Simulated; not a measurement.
# IrMn3N, HSE06: a self-consistent calculation at fixed positions

Program: an electronic-structure code (development build), plane waves with its own PAW datasets. The cell is strained, with displaced atoms. It was generated, and needn't be a real material.

## Input

Lengths are in Å, energies in eV and positions fractional. Keys for the starting density, mixing and convergence are left out.

```yaml
crystal:
  lattice:
    - [3.838086, -0.029093, 0.003282]
    - [-0.029093, 3.903845, -0.018172]
    - [0.003282, -0.018172, 4.030133]
  atoms:
    - { symbol: Ir, position: [0.99659, 0.024963, 0.974905] }
    - { symbol: Mn, position: [0.992765, 0.506964, 0.509577] }
    - { symbol: Mn, position: [0.515367, 0.016677, 0.480281] }
    - { symbol: Mn, position: [0.502186, 0.503064, 0.003465] }
    - { symbol: "N", position: [0.477844, 0.48092, 0.525252] }
kpoints:
  mp_grid: { grid: [3, 3, 3], shift: [0, 0, 0] }
magnetization:
  spin_polarized: false
scf:
  occupations: { method: fermi_dirac }
hamiltonian:
  pseudopotentials: { kind: paw }
  xc: hse06
basis:
  ecutwfc: 420
```

## Result

The hybrid ran on the mesh above. Its free energy and density were then corrected to a 5×5×5 mesh, by adding the change that a PBE run showed between the two meshes.

- Free energy: -24007.9814 eV per cell, -4801.5963 eV per atom (its zero depends on the PAW datasets)
- Valence electrons: 67
- k-points at the start of the run: 14
- Spin: not polarised

Electrons near each atom are the smooth valence density's integral over a sphere (radii in Å: Ir 1.40, Mn 1.40, N 1.02). The spheres may overlap, only waves up to 11 Å⁻¹ are summed, and the values aren't ionic charges.

| Atom | Electrons |
|---|---|
| Ir 1 | 15.91 |
| Mn 2 | 15.10 |
| Mn 3 | 15.02 |
| Mn 4 | 14.82 |
| N 5 | 5.16 |

Long-wave Fourier components of the smooth valence density, as its integral over the cell times exp(-iG·r), in electrons:

| h k l | d, Å | Re | Im |
|---|---|---|---|
| 0 0 1 | 4.030 | -3.41 | 1.57 |
| 0 1 0 | 3.903 | -3.60 | -2.91 |
| 1 0 0 | 3.838 | -3.34 | 1.58 |
| 0 1 -1 | 2.817 | 2.12 | 0.42 |
| 0 1 1 | 2.791 | 2.33 | -0.92 |
| 1 0 1 | 2.781 | 2.19 | 2.36 |
| 1 0 -1 | 2.777 | 1.91 | -3.63 |
| 1 -1 0 | 2.757 | 2.15 | 0.76 |
| 1 1 0 | 2.716 | 2.17 | 1.22 |
| 1 -1 1 | 2.284 | 29.3 | 3.92 |
| 1 -1 -1 | 2.268 | 29.5 | 0.21 |
| 1 1 -1 | 2.258 | 28.9 | -5.30 |
| 1 1 1 | 2.247 | 29.2 | -1.69 |
| 0 0 2 | 2.015 | 29.7 | 1.75 |

This state isn't known to be the ground state.
